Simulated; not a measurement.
# CdTmO3H6Hf3, PBE: a self-consistent calculation at fixed positions

Program: an electronic-structure code (development build), plane waves with its own PAW datasets. The cell is a stack of two films. It was generated, and needn't be a real material.

## Input

Lengths are in Å, energies in eV and positions fractional. Keys for the starting density, mixing and convergence are left out.

```yaml
crystal:
  lattice:
    - [3.470426, 0.001857, -0.0103]
    - [0.187019, -3.544292, -0.00399]
    - [-0.031084, 0.010383, 10.616762]
  atoms:
    - { symbol: Cd, position: [0.060852, 0.91314, 0.112452] }
    - { symbol: Tm, position: [0.559594, 0.401345, 0.324361] }
    - { symbol: O, position: [0.077411, 0.40742, 0.113735] }
    - { symbol: O, position: [0.546222, 0.881681, 0.104394] }
    - { symbol: O, position: [0.078559, 0.886966, 0.320457] }
    - { symbol: H, position: [0.302993, 0.507865, 0.579708] }
    - { symbol: H, position: [0.820492, 0.0106, 0.765347] }
    - { symbol: H, position: [0.307579, 0.497656, 0.947452] }
    - { symbol: H, position: [0.812781, 0.006898, 0.573428] }
    - { symbol: H, position: [0.309329, 0.512869, 0.761735] }
    - { symbol: H, position: [0.810567, 0.009802, 0.946197] }
    - { symbol: Hf, position: [0.289159, 0.035343, 0.486717] }
    - { symbol: Hf, position: [0.818736, 0.483283, 0.670202] }
    - { symbol: Hf, position: [0.299806, 0.017073, 0.860358] }
kpoints:
  mp_grid: { grid: [5, 5, 2], shift: [0.5, 0.5, 0.0] }
magnetization:
  spin_polarized: false
scf:
  occupations: { method: fermi_dirac }
  lower_state_search: "off"
hamiltonian:
  pseudopotentials: { kind: paw }
  xc: pbe
basis:
  ecutwfc: 420
```

## Result

- Free energy: -70119.9908 eV per cell, -5008.5708 eV per atom (its zero depends on the PAW datasets)
- Energy extrapolated to zero smearing: -70119.8322 eV per cell
- Valence electrons: 145
- k-points at the start of the run: 26
- Spin: not polarised

Electrons near each atom are the smooth valence density's integral over a sphere (radii in Å: Cd 1.40, Tm 1.40, O 0.95, H 0.66, Hf 1.40). The spheres may overlap, only waves up to 11 Å⁻¹ are summed, and the values aren't ionic charges.

| Atom | Electrons |
|---|---|
| Cd 1 | 21.31 |
| Tm 2 | 21.22 |
| O 3 | 5.94 |
| O 4 | 6.01 |
| O 5 | 5.76 |
| H 6 | 0.76 |
| H 7 | 0.76 |
| H 8 | 0.69 |
| H 9 | 0.76 |
| H 10 | 0.75 |
| H 11 | 0.74 |
| Hf 12 | 24.65 |
| Hf 13 | 24.32 |
| Hf 14 | 24.18 |

Long-wave Fourier components of the smooth valence density, as its integral over the cell times exp(-iG·r), in electrons:

| h k l | d, Å | Re | Im |
|---|---|---|---|
| 0 0 1 | 10.617 | -9.37 | -2.41 |
| 0 0 2 | 5.308 | -3.61 | -0.79 |
| 0 1 0 | 3.544 | 20.3 | -7.07 |
| 0 0 3 | 3.539 | -6.57 | -12.5 |
| 1 0 0 | 3.466 | -0.88 | -21.6 |
| 0 1 -1 | 3.364 | 14.2 | 15.1 |
| 0 1 1 | 3.360 | 18.3 | 11.0 |
| 1 0 -1 | 3.300 | 15.2 | -12.2 |
| 1 0 1 | 3.289 | 8.60 | -3.21 |
| 0 1 -2 | 2.950 | 16.8 | -13.2 |
| 0 1 2 | 2.945 | 43.3 | 18.3 |
| 1 0 -2 | 2.910 | -22.5 | 7.98 |
| 1 0 2 | 2.894 | 23.5 | -56.3 |
| 0 0 4 | 2.654 | -29.9 | -11.2 |

This state isn't known to be the ground state.
